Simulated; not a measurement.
# Se4Sb2Tl2, a composed functional: a self-consistent calculation at fixed positions

Program: an electronic-structure code (development build), plane waves with its own PAW datasets. The cell is a slab in vacuum. It was generated, and needn't be a real material.

## Input

Lengths are in Å, energies in eV and positions fractional. Keys for the starting density, mixing and convergence are left out.

```yaml
crystal:
  lattice:
    - [12.61957, 0.0, 0.0]
    - [-0.188241, -4.443737, 0.0]
    - [0.0, 0.0, 20.2305378]
  atoms:
    - { symbol: Se, position: [0.185249, 0.527531, 0.57194669] }
    - { symbol: Se, position: [0.686223, 0.566183, 0.5798431] }
    - { symbol: Se, position: [0.694302, 0.489162, 0.46712094] }
    - { symbol: Se, position: [0.185142, 0.48378, 0.46775224] }
    - { symbol: Sb, position: [0.944714, 0.994139, 0.52495963] }
    - { symbol: Sb, position: [0.436676, 0.007567, 0.52868725] }
    - { symbol: Tl, position: [0.98313, 0.520594, 0.42688727] }
    - { symbol: Tl, position: [0.502252, 0.541808, 0.4201569] }
kpoints:
  mp_grid: { grid: [2, 4, 1], shift: [0.5, 0.0, 0.0] }
magnetization:
  spin_polarized: false
scf:
  occupations: { method: gaussian, width: 0.0911 }
  lower_state_search: "off"
hamiltonian:
  pseudopotentials: { kind: paw }
  xc:
    exchange: { pbe: { weight: 1.0, kappa: 0.684, mu: 0.2192 } }
    correlation: { pbe: { weight: 1.0, beta: 0.0454 } }
efield:
  axis: 3
  dipole_correction: true
  amplitude: -0.221
basis:
  ecutwfc: 420
```

## Result

- Free energy: -57781.9939 eV per cell, -7222.7492 eV per atom (its zero depends on the PAW datasets)
- Energy extrapolated to zero smearing: -57781.9550 eV per cell
- Valence electrons: 120
- k-points at the start of the run: 4
- Spin: not polarised

Electrons near each atom are the smooth valence density's integral over a sphere (radii in Å: Se 1.40, Sb 1.40, Tl 1.40). The spheres may overlap, only waves up to 11 Å⁻¹ are summed, and the values aren't ionic charges.

| Atom | Electrons |
|---|---|
| Se 1 | 15.01 |
| Se 2 | 14.78 |
| Se 3 | 14.95 |
| Se 4 | 15.14 |
| Sb 5 | 12.83 |
| Sb 6 | 12.78 |
| Tl 7 | 11.28 |
| Tl 8 | 11.25 |

Long-wave Fourier components of the smooth valence density, as its integral over the cell times exp(-iG·r), in electrons:

| h k l | d, Å | Re | Im |
|---|---|---|---|
| 0 0 1 | 20.230 | -111 | 1.39 |
| 1 0 0 | 12.608 | 1.10 | 1.20 |
| 1 0 1 | 10.700 | -1.15 | -0.87 |
| 1 0 -1 | 10.700 | -1.86 | -0.56 |
| 0 0 2 | 10.115 | 86.6 | -2.40 |
| 1 0 2 | 7.890 | 1.55 | -0.08 |
| 1 0 -2 | 7.890 | 3.42 | -0.92 |
| 0 0 3 | 6.744 | -54.0 | 2.62 |
| 2 0 0 | 6.304 | -0.33 | -21.1 |
| 2 0 1 | 6.019 | 4.04 | 7.17 |
| 2 0 -1 | 6.019 | -2.94 | 30.3 |
| 1 0 3 | 5.946 | -1.65 | 1.05 |
| 1 0 -3 | 5.946 | -5.30 | 2.68 |
| 2 0 2 | 5.350 | -5.81 | 6.08 |

This state isn't known to be the ground state.
